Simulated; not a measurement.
# O12K4, r2SCAN: a self-consistent calculation at fixed positions

Program: an electronic-structure code (development build), plane waves with its own PAW datasets. The cell matches entry 1518207 of the Crystallography Open Database, at 1.048 times its volume per atom.

## Input

Lengths are in Å, energies in eV and positions fractional. Keys for the starting density, mixing and convergence are left out.

```yaml
crystal:
  lattice:
    - [-4.3852437, 4.3852437, 3.62598383]
    - [4.3852437, -4.3852437, 3.62598383]
    - [4.3852437, 4.3852437, -3.62598383]
  atoms:
    - { symbol: O, position: [0.2193, 0.2807, 0.5] }
    - { symbol: O, position: [0.2807, 0.7807, 0.0614] }
    - { symbol: O, position: [0.7807, 0.7193, 0.5] }
    - { symbol: O, position: [0.7193, 0.2193, 0.9386] }
    - { symbol: O, position: [0.0667, 0.2489, 0.3156] }
    - { symbol: O, position: [0.2489, 0.9333, 0.1822] }
    - { symbol: O, position: [0.9333, 0.7511, 0.6844] }
    - { symbol: O, position: [0.7511, 0.0667, 0.8178] }
    - { symbol: O, position: [0.4333, 0.7489, 0.1822] }
    - { symbol: O, position: [0.2511, 0.4333, 0.6844] }
    - { symbol: O, position: [0.5667, 0.2511, 0.8178] }
    - { symbol: O, position: [0.7489, 0.5667, 0.3156] }
    - { symbol: K, position: [0.25, 0.25, 0.0] }
    - { symbol: K, position: [0.75, 0.75, 0.0] }
    - { symbol: K, position: [0.75, 0.25, 0.5] }
    - { symbol: K, position: [0.25, 0.75, 0.5] }
kpoints:
  mp_grid: { grid: [3, 3, 3], shift: [0.5, 0.5, 0.5] }
magnetization:
  spin_polarized: false
scf:
  occupations: { method: fermi_dirac }
  lower_state_search: "off"
hamiltonian:
  pseudopotentials: { kind: paw }
  xc: r2scan
basis:
  ecutwfc: 500
```

## Result

- Free energy: -12971.0874 eV per cell, -810.6930 eV per atom (its zero depends on the PAW datasets)
- Energy extrapolated to zero smearing: -12970.8457 eV per cell
- Valence electrons: 108
- k-points at the start of the run: 6
- Spin: not polarised

Electrons near each atom are the smooth valence density's integral over a sphere (radii in Å: O 0.95, K 1.40). The spheres may overlap, only waves up to 11 Å⁻¹ are summed, and the values aren't ionic charges.

| Atom | Electrons |
|---|---|
| O 1 | 5.88 |
| O 2 | 5.88 |
| O 3 | 5.88 |
| O 4 | 5.88 |
| O 5 | 5.72 |
| O 6 | 5.72 |
| O 7 | 5.72 |
| O 8 | 5.72 |
| O 9 | 5.72 |
| O 10 | 5.72 |
| O 11 | 5.72 |
| O 12 | 5.72 |
| K 13 | 7.83 |
| K 14 | 7.83 |
| K 15 | 7.82 |
| K 16 | 7.82 |

Long-wave Fourier components of the smooth valence density, as its integral over the cell times exp(-iG·r), in electrons:

| h k l | d, Å | Re | Im |
|---|---|---|---|
| 0 0 1 | 6.202 | -0.46 | 0.00 |
| 1 -1 0 | 6.202 | -0.46 | 0.00 |
| 1 -1 1 | 4.385 | 0.98 | 0.00 |
| 1 -1 -1 | 4.385 | 0.98 | 0.00 |
| 1 1 -1 | 3.626 | 34.2 | 0.00 |
| 0 1 1 | 3.450 | 20.4 | 0.00 |
| 0 1 -2 | 3.450 | -20.4 | 0.00 |
| 1 0 1 | 3.450 | -20.4 | 0.00 |
| 1 0 -2 | 3.450 | 20.4 | 0.00 |
| 1 -2 0 | 3.450 | -20.4 | 0.00 |
| 1 -2 1 | 3.450 | 20.4 | 0.00 |
| 2 -1 0 | 3.450 | 20.4 | 0.00 |
| 2 -1 -1 | 3.450 | -20.4 | 0.00 |
| 0 2 -1 | 3.130 | -0.39 | 0.00 |

This state isn't known to be the ground state.
